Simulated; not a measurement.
# Pb4O4H2I2, PBEsol with spin-orbit coupling: a self-consistent calculation at fixed positions

Program: an electronic-structure code (development build), plane waves with its own PAW datasets. The cell is strained, with displaced atoms. It was generated, and needn't be a real material.

## Input

Lengths are in Å, energies in eV and positions fractional. Keys for the starting density, mixing and convergence are left out.

```yaml
crystal:
  lattice:
    - [0.001267, 4.011894, 0.004996]
    - [6.699578, -2.003827, -0.008533]
    - [3.309681, -0.00989, -8.76106]
  atoms:
    - { symbol: Pb, position: [0.667321, 0.302715, 0.474153] }
    - { symbol: Pb, position: [0.347601, 0.695155, 0.532239] }
    - { symbol: Pb, position: [0.670844, 0.327488, 0.856926] }
    - { symbol: Pb, position: [0.329764, 0.672745, 0.133568] }
    - { symbol: O, position: [0.759571, 0.485096, 0.602697] }
    - { symbol: O, position: [0.245428, 0.487621, 0.397397] }
    - { symbol: O, position: [0.747756, 0.460733, 0.179891] }
    - { symbol: O, position: [0.234015, 0.522347, 0.829939] }
    - { symbol: H, position: [0.683617, 0.356837, 0.122861] }
    - { symbol: H, position: [0.296538, 0.601134, 0.89037] }
    - { symbol: I, position: [0.506807, 0.989542, 0.756046] }
    - { symbol: I, position: [0.529056, 0.992557, 0.2259] }
kpoints:
  mp_grid: { grid: [5, 3, 2], shift: [0.0, 0.0, 0.5] }
magnetization:
  noncollinear: true
  spin_orbit: true
scf:
  occupations: { method: fermi_dirac }
hamiltonian:
  pseudopotentials: { kind: paw_fr }
  xc: pbesol
basis:
  ecutwfc: 420
```

## Result

- Free energy: -64311.8494 eV per cell, -5359.3208 eV per atom (its zero depends on the PAW datasets)
- Energy extrapolated to zero smearing: -64311.8484 eV per cell
- Valence electrons: 116
- k-points at the start of the run: 15
- Spin: spinor wavefunctions, with every site's spin moment under 0.01 μB

Electrons near each atom are the smooth valence density's integral over a sphere (radii in Å: Pb 1.40, O 0.95, H 0.66, I 1.40). The spheres may overlap, only waves up to 11 Å⁻¹ are summed, and the values aren't ionic charges.

| Atom | Electrons |
|---|---|
| Pb 1 | 12.30 |
| Pb 2 | 12.08 |
| Pb 3 | 12.12 |
| Pb 4 | 12.13 |
| O 5 | 5.71 |
| O 6 | 5.64 |
| O 7 | 5.75 |
| O 8 | 5.88 |
| H 9 | 0.95 |
| H 10 | 1.24 |
| I 11 | 15.27 |
| I 12 | 15.29 |

Long-wave Fourier components of the smooth valence density, as its integral over the cell times exp(-iG·r), in electrons:

| h k l | d, Å | Re | Im |
|---|---|---|---|
| 0 0 1 | 8.758 | -8.33 | 0.92 |
| 0 1 0 | 6.266 | -12.8 | -0.15 |
| 0 1 1 | 6.250 | 15.2 | 1.08 |
| 0 1 -1 | 4.410 | -1.51 | 1.34 |
| 0 1 2 | 4.394 | -5.19 | -3.60 |
| 0 0 2 | 4.379 | -13.0 | -3.42 |
| 1 0 0 | 3.822 | -42.5 | 3.16 |
| 1 -1 0 | 3.819 | -49.0 | 4.78 |
| 1 -1 -1 | 3.652 | -5.43 | 1.74 |
| 1 0 1 | 3.647 | -2.70 | -0.94 |
| 1 0 -1 | 3.375 | 4.78 | -0.69 |
| 1 -1 1 | 3.367 | 7.46 | -0.62 |
| 0 2 1 | 3.350 | 0.38 | -0.82 |
| 0 2 0 | 3.133 | 17.4 | 4.67 |

This state isn't known to be the ground state.
